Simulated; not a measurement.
# FeHo6Bi2, PBE: a self-consistent calculation at fixed positions

Program: an electronic-structure code (development build), plane waves with its own PAW datasets. The cell matches entry 1531866 of the Crystallography Open Database, at 1.013 times its volume per atom.

## Input

Lengths are in Å, energies in eV and positions fractional. Keys for the starting density, mixing and convergence are left out.

```yaml
crystal:
  lattice:
    - [8.248156, 0.0, 0.0]
    - [-4.124078, 7.143116, 0.0]
    - [0.0, 0.0, 4.177807]
  atoms:
    - { symbol: Fe, position: [0.0, 0.0, 0.5] }
    - { symbol: Ho, position: [0.235, 0.0, 0.0] }
    - { symbol: Ho, position: [0.765, 0.765, 0.0] }
    - { symbol: Ho, position: [0.0, 0.235, 0.0] }
    - { symbol: Ho, position: [0.601, 0.0, 0.5] }
    - { symbol: Ho, position: [0.399, 0.399, 0.5] }
    - { symbol: Ho, position: [0.0, 0.601, 0.5] }
    - { symbol: Bi, position: [0.3333, 0.6667, 0.0] }
    - { symbol: Bi, position: [0.6667, 0.3333, 0.0] }
kpoints:
  mp_grid: { grid: [3, 3, 4], shift: [0.0, 0.0, 0.5] }
magnetization:
  spin_polarized: false
scf:
  occupations: { method: fermi_dirac }
  lower_state_search: "off"
hamiltonian:
  pseudopotentials: { kind: paw }
  xc: pbe
basis:
  ecutwfc: 420
```

## Result

- Free energy: -97179.4397 eV per cell, -10797.7155 eV per atom (its zero depends on the PAW datasets)
- Energy extrapolated to zero smearing: -97177.4262 eV per cell
- Valence electrons: 172
- k-points at the start of the run: 8
- Spin: not polarised

Electrons near each atom are the smooth valence density's integral over a sphere (radii in Å: Fe 1.40, Ho 1.40, Bi 1.40). The spheres may overlap, only waves up to 11 Å⁻¹ are summed, and the values aren't ionic charges.

| Atom | Electrons |
|---|---|
| Fe 1 | 15.58 |
| Ho 2 | 19.02 |
| Ho 3 | 19.03 |
| Ho 4 | 19.02 |
| Ho 5 | 18.95 |
| Ho 6 | 18.94 |
| Ho 7 | 18.95 |
| Bi 8 | 13.08 |
| Bi 9 | 13.08 |

Long-wave Fourier components of the smooth valence density, as its integral over the cell times exp(-iG·r), in electrons:

| h k l | d, Å | Re | Im |
|---|---|---|---|
| 1 0 0 | 7.143 | 12.9 | 0.00 |
| 0 1 0 | 7.143 | 12.9 | 0.00 |
| 1 -1 0 | 7.143 | 12.9 | 0.00 |
| 0 0 1 | 4.178 | 7.76 | 0.00 |
| 1 1 0 | 4.124 | 0.26 | 5.49 |
| 2 -1 0 | 4.124 | 0.26 | -5.49 |
| 1 -2 0 | 4.124 | 0.26 | 5.49 |
| 1 0 1 | 3.606 | 5.18 | 0.00 |
| 1 0 -1 | 3.606 | 5.18 | 0.00 |
| 0 1 1 | 3.606 | 5.18 | 0.00 |
| 0 1 -1 | 3.606 | 5.18 | 0.00 |
| 1 -1 1 | 3.606 | 5.17 | 0.00 |
| 1 -1 -1 | 3.606 | 5.17 | 0.00 |
| 2 0 0 | 3.572 | 12.6 | 0.00 |

This state isn't known to be the ground state.
